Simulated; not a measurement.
# CuCs, r2SCAN: a self-consistent calculation at fixed positions

Program: an electronic-structure code (development build), plane waves with its own PAW datasets. The cell is a known structure type with other elements put in, at an estimated volume. It was generated, and needn't be a real material.

## Input

Lengths are in Å, energies in eV and positions fractional. Keys for the starting density, mixing and convergence are left out.

```yaml
crystal:
  lattice:
    - [0.0, 3.050874, 3.050874]
    - [3.050874, 0.0, 3.050874]
    - [3.050874, 3.050874, 0.0]
  atoms:
    - { symbol: Cu, position: [0.5, 0.5, 0.5] }
    - { symbol: Cs, position: [0.0, 0.0, 0.0] }
kpoints:
  mp_grid: { grid: [5, 5, 5], shift: [0.0, 0.0, 0.0] }
magnetization:
  spin_polarized: false
scf:
  occupations: { method: fermi_dirac }
  lower_state_search: "off"
hamiltonian:
  pseudopotentials: { kind: paw }
  xc: r2scan
basis:
  ecutwfc: 500
```

## Result

- Free energy: -12315.0907 eV per cell, -6157.5453 eV per atom (its zero depends on the PAW datasets)
- Energy extrapolated to zero smearing: -12315.0901 eV per cell
- Valence electrons: 28
- k-points at the start of the run: 10
- Spin: not polarised

Electrons near each atom are the smooth valence density's integral over a sphere (radii in Å: Cu 1.40, Cs 1.40). The spheres may overlap, only waves up to 11 Å⁻¹ are summed, and the values aren't ionic charges.

| Atom | Electrons |
|---|---|
| Cu 1 | 18.36 |
| Cs 2 | 6.74 |

Long-wave Fourier components of the smooth valence density, as its integral over the cell times exp(-iG·r), in electrons:

| h k l | d, Å | Re | Im |
|---|---|---|---|
| 0 0 1 | 3.523 | -11.7 | 0.00 |
| 0 1 0 | 3.523 | -11.7 | 0.00 |
| 1 0 0 | 3.523 | -11.7 | 0.00 |
| 1 1 1 | 3.523 | -11.7 | 0.00 |
| 0 1 1 | 3.051 | 17.9 | 0.00 |
| 1 0 1 | 3.051 | 17.9 | 0.00 |
| 1 1 0 | 3.051 | 17.9 | 0.00 |
| 1 2 1 | 2.157 | 13.1 | 0.00 |
| 2 1 1 | 2.157 | 13.1 | 0.00 |
| 0 1 -1 | 2.157 | 13.1 | 0.00 |
| 1 0 -1 | 2.157 | 13.1 | 0.00 |
| 1 1 2 | 2.157 | 13.1 | 0.00 |
| 1 -1 0 | 2.157 | 13.1 | 0.00 |
| 0 1 2 | 1.840 | -10.4 | 0.00 |

This state isn't known to be the ground state.
